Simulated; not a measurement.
# Cs2PdC2, a composed functional: a self-consistent calculation at fixed positions

Program: an electronic-structure code (development build), plane waves with its own PAW datasets. The cell is strained, with displaced atoms. It was generated, and needn't be a real material.

## Input

Lengths are in Å, energies in eV and positions fractional. Keys for the starting density, mixing and convergence are left out.

```yaml
crystal:
  lattice:
    - [2.762701, 4.889136, 0.097451]
    - [-2.80896, 4.915843, 0.012022]
    - [0.080477, 0.059541, 5.310354]
  atoms:
    - { symbol: Cs, position: [0.331582, 0.333654, 0.267908] }
    - { symbol: Cs, position: [0.657273, 0.673731, 0.726558] }
    - { symbol: Pd, position: [0.995669, 0.998968, 4.1e-05] }
    - { symbol: C, position: [0.994984, 0.002522, 0.383508] }
    - { symbol: C, position: [0.011727, 0.995693, 0.625381] }
kpoints:
  mp_grid: { grid: [4, 4, 4], shift: [0.5, 0.0, 0.0] }
magnetization:
  spin_polarized: false
scf:
  occupations: { method: fermi_dirac, width: 0.0378 }
  lower_state_search: "off"
hamiltonian:
  pseudopotentials: { kind: paw }
  xc: { exchange: r2scan, correlation: pbe }
basis:
  ecutwfc: 500
```

## Result

- Free energy: -18859.6443 eV per cell, -3771.9289 eV per atom (its zero depends on the PAW datasets)
- Energy extrapolated to zero smearing: -18859.6443 eV per cell
- Valence electrons: 44
- k-points at the start of the run: 32
- Spin: not polarised

Electrons near each atom are the smooth valence density's integral over a sphere (radii in Å: Cs 1.40, Pd 1.40, C 1.06). The spheres may overlap, only waves up to 11 Å⁻¹ are summed, and the values aren't ionic charges.

| Atom | Electrons |
|---|---|
| Cs 1 | 6.70 |
| Cs 2 | 6.70 |
| Pd 3 | 17.58 |
| C 4 | 4.20 |
| C 5 | 4.23 |

Long-wave Fourier components of the smooth valence density, as its integral over the cell times exp(-iG·r), in electrons:

| h k l | d, Å | Re | Im |
|---|---|---|---|
| 0 0 1 | 5.308 | 9.05 | 0.11 |
| 1 1 0 | 4.901 | 16.4 | 0.34 |
| 0 1 0 | 4.864 | 16.6 | 0.26 |
| 1 0 0 | 4.822 | 16.1 | 0.07 |
| 1 1 1 | 3.642 | 17.1 | 0.84 |
| 1 0 1 | 3.638 | 2.97 | 0.21 |
| 0 1 -1 | 3.614 | 17.0 | -0.35 |
| 1 1 -1 | 3.561 | 2.59 | 0.43 |
| 0 1 1 | 3.558 | 2.55 | 0.21 |
| 1 0 -1 | 3.504 | 16.1 | 0.45 |
| 1 2 0 | 2.831 | 20.6 | 0.34 |
| 2 1 0 | 2.806 | 20.3 | 0.75 |
| 1 -1 0 | 2.785 | 20.1 | 0.40 |
| 0 0 2 | 2.654 | 6.52 | -0.15 |

This state isn't known to be the ground state.
